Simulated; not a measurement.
# Bi2F6Mn2, PBE: a self-consistent calculation at fixed positions

Program: an electronic-structure code (development build), plane waves with its own PAW datasets. The cell is a known structure type with other elements put in, at an estimated volume. It was generated, and needn't be a real material.

## Input

Lengths are in Å, energies in eV and positions fractional. Keys for the starting density, mixing and convergence are left out.

```yaml
crystal:
  lattice:
    - [2.76751143, 4.79346488, 0.0]
    - [-2.76751143, 4.79346488, 0.0]
    - [0.0, -3.19564359, 4.59696998]
  symmetry: { detect: false, time_reversal: true }
  atoms:
    - { symbol: Bi, position: [0.0, 0.0, 0.0] }
    - { symbol: Bi, position: [0.5, 0.5, 0.5] }
    - { symbol: F, position: [0.4907, 0.4354, 0.8743] }
    - { symbol: F, position: [0.9482, 0.4907, 0.8743] }
    - { symbol: F, position: [0.4354, 0.9482, 0.8743] }
    - { symbol: F, position: [0.4482, 0.9354, 0.3743] }
    - { symbol: F, position: [0.9354, 0.9907, 0.3743] }
    - { symbol: F, position: [0.9907, 0.4482, 0.3743] }
    - { symbol: Mn, position: [0.2222, 0.2222, 0.6666], spin: 4.5 }
    - { symbol: Mn, position: [0.7222, 0.7222, 0.1666], spin: 4.5 }
kpoints:
  mp_grid: { grid: [4, 4, 4], shift: [0.0, 0.0, 0.0] }
magnetization:
  spin_polarized: true
scf:
  occupations: { method: methfessel_paxton, width: 0.2748 }
  lower_state_search: standard
hamiltonian:
  pseudopotentials: { kind: paw }
  xc: pbe
basis:
  ecutwfc: 420
```

## Result

- Free energy: -37434.8900 eV per cell, -3743.4890 eV per atom (its zero depends on the PAW datasets)
- Energy extrapolated to zero smearing: -37434.8892 eV per cell
- Valence electrons: 102
- k-points at the start of the run: 36
- Spin: collinear
- Total spin moment of the cell: about 0.0 μB

Electrons near each atom are the smooth valence density's integral over a sphere (radii in Å: Bi 1.40, F 0.96, Mn 1.40). The spheres may overlap, only waves up to 11 Å⁻¹ are summed, and the values aren't ionic charges. The spin moments are the program's own, from other spheres that don't overlap.

| Atom | Electrons | Spin moment, μB |
|---|---|---|
| Bi 1 | 12.80 | 0.00 |
| Bi 2 | 12.80 | 0.00 |
| F 3 | 6.79 | 0.02 |
| F 4 | 6.79 | 0.02 |
| F 5 | 6.79 | 0.02 |
| F 6 | 6.79 | -0.02 |
| F 7 | 6.79 | -0.02 |
| F 8 | 6.79 | -0.02 |
| Mn 9 | 15.08 | 3.77 |
| Mn 10 | 15.08 | -3.77 |

Long-wave Fourier components of the smooth valence density, as its integral over the cell times exp(-iG·r), in electrons:

| h k l | d, Å | Re | Im |
|---|---|---|---|
| 0 1 -1 | 3.936 | -11.6 | 15.2 |
| 1 0 -1 | 3.936 | -11.6 | 15.2 |
| 1 1 0 | 3.936 | -11.6 | -15.2 |
| 0 1 1 | 2.799 | 23.7 | 4.68 |
| 1 0 1 | 2.799 | 23.7 | 4.68 |
| 1 1 -2 | 2.799 | 23.7 | -4.68 |
| 1 -1 0 | 2.768 | 23.5 | 0.00 |
| 1 2 -1 | 2.768 | 23.5 | 0.00 |
| 2 1 -1 | 2.768 | 23.5 | 0.00 |
| 1 -1 1 | 2.371 | 4.54 | -4.49 |
| 1 -1 -1 | 2.371 | -4.54 | -4.49 |
| 1 2 -2 | 2.371 | -4.54 | -4.49 |
| 2 1 -2 | 2.371 | 4.54 | 4.49 |
| 1 2 0 | 2.371 | 4.54 | -4.49 |

This state isn't known to be the ground state.
